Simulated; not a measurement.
# Ni2Dy4, PBE +U: a self-consistent calculation at fixed positions

Program: an electronic-structure code (development build), plane waves with its own PAW datasets. The cell is a known structure type with other elements put in, at an estimated volume. It was generated, and needn't be a real material.

## Input

Lengths are in Å, energies in eV and positions fractional. Keys for the starting density, mixing and convergence are left out.

```yaml
crystal:
  lattice:
    - [1.75920552, 3.04703738, 0.0]
    - [5.27761855, -3.04703738, 0.0]
    - [0.0, -2.03135492, 5.85896877]
  atoms:
    - { symbol: Ni, position: [0.0, 0.0, 0.0], spin: 2.0 }
    - { symbol: Ni, position: [0.5, 0.5, 0.0], spin: 2.0 }
    - { symbol: Dy, position: [0.38265, 0.87245, 0.7653], spin: 5.0 }
    - { symbol: Dy, position: [0.88265, 0.37245, 0.7653], spin: 5.0 }
    - { symbol: Dy, position: [0.11735, 0.62755, 0.2347], spin: 5.0 }
    - { symbol: Dy, position: [0.61735, 0.12755, 0.2347], spin: 5.0 }
kpoints:
  mp_grid: { grid: [5, 3, 3], shift: [0.5, 0.5, 0.5] }
magnetization:
  spin_polarized: true
scf:
  occupations: { method: fermi_dirac, width: 0.0407 }
hamiltonian:
  pseudopotentials: { kind: paw }
  xc: pbe
  hubbard:
    projectors: all-electron-ortho-atomic
    sites:
      - { species: Dy, l: f, u_eff: 6.51 }
      - { species: Ni, l: d, u_eff: 3.33 }
basis:
  ecutwfc: 420
```

## Result

- Free energy: -54093.0982 eV per cell, -9015.5164 eV per atom (its zero depends on the PAW datasets)
- Energy extrapolated to zero smearing: -54093.0812 eV per cell
- Valence electrons: 116
- k-points at the start of the run: 23
- Spin: collinear
- Total spin moment of the cell: about 21.6 μB

Electrons near each atom are the smooth valence density's integral over a sphere (radii in Å: Ni 1.38, Dy 1.40). The spheres may overlap, only waves up to 11 Å⁻¹ are summed, and the values aren't ionic charges. The spin moments are the program's own, from other spheres that don't overlap.

| Atom | Electrons | Spin moment, μB |
|---|---|---|
| Ni 1 | 18.45 | 0.00 |
| Ni 2 | 18.45 | 0.00 |
| Dy 3 | 18.06 | 5.06 |
| Dy 4 | 18.06 | 5.06 |
| Dy 5 | 18.06 | 5.06 |
| Dy 6 | 18.06 | 5.06 |

Long-wave Fourier components of the smooth valence density, as its integral over the cell times exp(-iG·r), in electrons:

| h k l | d, Å | Re | Im |
|---|---|---|---|
| 0 0 1 | 5.859 | 40.0 | 0.00 |
| 1 -1 -1 | 3.002 | 25.8 | 0.00 |
| 1 1 0 | 3.002 | 25.8 | 0.00 |
| 0 2 0 | 3.002 | 25.8 | 0.00 |
| 0 0 2 | 2.929 | -21.1 | 0.00 |
| 1 -1 0 | 2.879 | -21.4 | 0.00 |
| 1 1 -1 | 2.879 | -21.4 | 0.00 |
| 0 2 1 | 2.879 | -21.5 | 0.00 |
| 0 2 -1 | 2.504 | 67.6 | 0.00 |
| 1 -1 -2 | 2.504 | 67.6 | 0.00 |
| 1 1 1 | 2.504 | 67.6 | 0.00 |
| 1 -1 1 | 2.303 | 16.9 | 0.00 |
| 1 1 -2 | 2.303 | 16.9 | 0.00 |
| 0 2 2 | 2.303 | 16.9 | 0.00 |

This state isn't known to be the ground state. An open f shell has many self-consistent states, and a run often ends in a higher one.
